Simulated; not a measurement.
# PdAu, revPBE: a self-consistent calculation at fixed positions

Program: an electronic-structure code (development build), plane waves with its own PAW datasets. The cell is a known structure type with other elements put in, at an estimated volume. It was generated, and needn't be a real material.

## Input

Lengths are in Å, energies in eV and positions fractional. Keys for the starting density, mixing and convergence are left out.

```yaml
crystal:
  lattice:
    - [3.204628, 0.0, 0.0]
    - [0.0, 3.204628, 0.0]
    - [0.0, 0.0, 3.204628]
  atoms:
    - { symbol: Pd, position: [0.5, 0.5, 0.5] }
    - { symbol: Au, position: [0.0, 0.0, 0.0] }
kpoints:
  mp_grid: { grid: [6, 6, 6], shift: [0.5, 0.5, 0.5] }
magnetization:
  spin_polarized: false
scf:
  occupations: { method: fermi_dirac, width: 0.0178 }
  lower_state_search: "off"
hamiltonian:
  pseudopotentials: { kind: paw }
  xc: revpbe
basis:
  ecutwfc: 420
```

## Result

- Free energy: -20137.8493 eV per cell, -10068.9247 eV per atom (its zero depends on the PAW datasets)
- Energy extrapolated to zero smearing: -20137.8455 eV per cell
- Valence electrons: 37
- k-points at the start of the run: 10
- Spin: not polarised

Electrons near each atom are the smooth valence density's integral over a sphere (radii in Å: Pd 1.40, Au 1.40). The spheres may overlap, only waves up to 11 Å⁻¹ are summed, and the values aren't ionic charges.

| Atom | Electrons |
|---|---|
| Pd 1 | 17.26 |
| Au 2 | 17.88 |

Long-wave Fourier components of the smooth valence density, as the integral over the cell of the density times exp(-iG·r), in electrons:

| h k l | d, Å | Re | Im |
|---|---|---|---|
| 0 0 1 | 3.205 | 0.14 | 0.00 |
| 0 1 0 | 3.205 | 0.14 | 0.00 |
| 1 0 0 | 3.205 | 0.14 | 0.00 |
| 0 1 1 | 2.266 | 17.3 | 0.00 |
| 0 1 -1 | 2.266 | 17.3 | 0.00 |
| 1 0 1 | 2.266 | 17.3 | 0.00 |
| 1 0 -1 | 2.266 | 17.3 | 0.00 |
| 1 1 0 | 2.266 | 17.3 | 0.00 |
| 1 -1 0 | 2.266 | 17.3 | 0.00 |
| 1 1 1 | 1.850 | -0.41 | 0.00 |
| 1 1 -1 | 1.850 | -0.41 | 0.00 |
| 1 -1 1 | 1.850 | -0.41 | 0.00 |
| 1 -1 -1 | 1.850 | -0.41 | 0.00 |
| 0 0 2 | 1.602 | 9.48 | 0.00 |

This state isn't known to be the ground state.
